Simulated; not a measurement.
# Au2O2K5, r2SCAN: a self-consistent calculation at fixed positions

Program: an electronic-structure code (development build), plane waves with its own PAW datasets. The cell is a crystal's, with a point defect. It was generated, and needn't be a real material.

## Input

Lengths are in Å, energies in eV and positions fractional. Keys for the starting density, mixing and convergence are left out.

```yaml
crystal:
  lattice:
    - [11.073896, -0.042979, -0.196206]
    - [-0.021489, 5.412306, -0.020468]
    - [-0.098103, -0.020468, 5.349923]
  atoms:
    - { symbol: Au, position: [0.005417, 0.98779, 0.955785] }
    - { symbol: Au, position: [0.501747, 0.01417, 0.008311] }
    - { symbol: O, position: [0.248822, 0.511119, 0.491602] }
    - { symbol: O, position: [0.737959, 0.522864, 0.48909] }
    - { symbol: K, position: [0.259099, 0.474663, 0.00772] }
    - { symbol: K, position: [0.008796, 0.492347, 0.565652] }
    - { symbol: K, position: [0.523868, 0.454703, 0.492525] }
    - { symbol: K, position: [0.254836, 0.010174, 0.477787] }
    - { symbol: K, position: [0.743918, 0.973719, 0.503478] }
kpoints:
  mp_grid: { grid: [2, 4, 4], shift: [0.0, 0.0, 0.5] }
magnetization:
  spin_polarized: false
scf:
  occupations: { method: fermi_dirac, width: 0.0428 }
  lower_state_search: "off"
hamiltonian:
  pseudopotentials: { kind: paw }
  xc: r2scan
total_charge: 1
basis:
  ecutwfc: 500
```

## Result

- Free energy: -35178.0929 eV per cell, -3908.6770 eV per atom (its zero depends on the PAW datasets)
- Energy extrapolated to zero smearing: -35178.0119 eV per cell
- Valence electrons: 94
- k-points at the start of the run: 16
- Spin: not polarised

Electrons near each atom are the smooth valence density's integral over a sphere (radii in Å: Au 1.40, O 0.95, K 1.40). The spheres may overlap, only waves up to 11 Å⁻¹ are summed, and the values aren't ionic charges.

| Atom | Electrons |
|---|---|
| Au 1 | 17.72 |
| Au 2 | 17.72 |
| O 3 | 5.43 |
| O 4 | 5.36 |
| K 5 | 7.83 |
| K 6 | 7.81 |
| K 7 | 7.85 |
| K 8 | 7.82 |
| K 9 | 7.83 |

Long-wave Fourier components of the smooth valence density, as its integral over the cell times exp(-iG·r), in electrons:

| h k l | d, Å | Re | Im |
|---|---|---|---|
| 1 0 0 | 11.068 | -1.40 | -8.05 |
| 2 0 0 | 5.534 | 13.9 | -4.64 |
| 0 1 0 | 5.412 | 14.2 | -1.77 |
| 0 0 1 | 5.347 | -0.12 | 4.30 |
| 1 0 -1 | 4.884 | 1.34 | -16.2 |
| 1 -1 0 | 4.878 | 2.70 | 1.56 |
| 1 1 0 | 4.847 | -2.72 | 9.92 |
| 1 0 1 | 4.748 | -0.60 | 0.56 |
| 2 0 -1 | 3.917 | 32.6 | -4.17 |
| 2 -1 0 | 3.885 | 21.1 | 4.05 |
| 2 1 0 | 3.854 | 20.7 | -1.69 |
| 0 1 -1 | 3.819 | 31.6 | -2.12 |
| 0 1 1 | 3.789 | 30.7 | 0.26 |
| 2 0 1 | 3.778 | 32.9 | 9.64 |

This state isn't known to be the ground state.
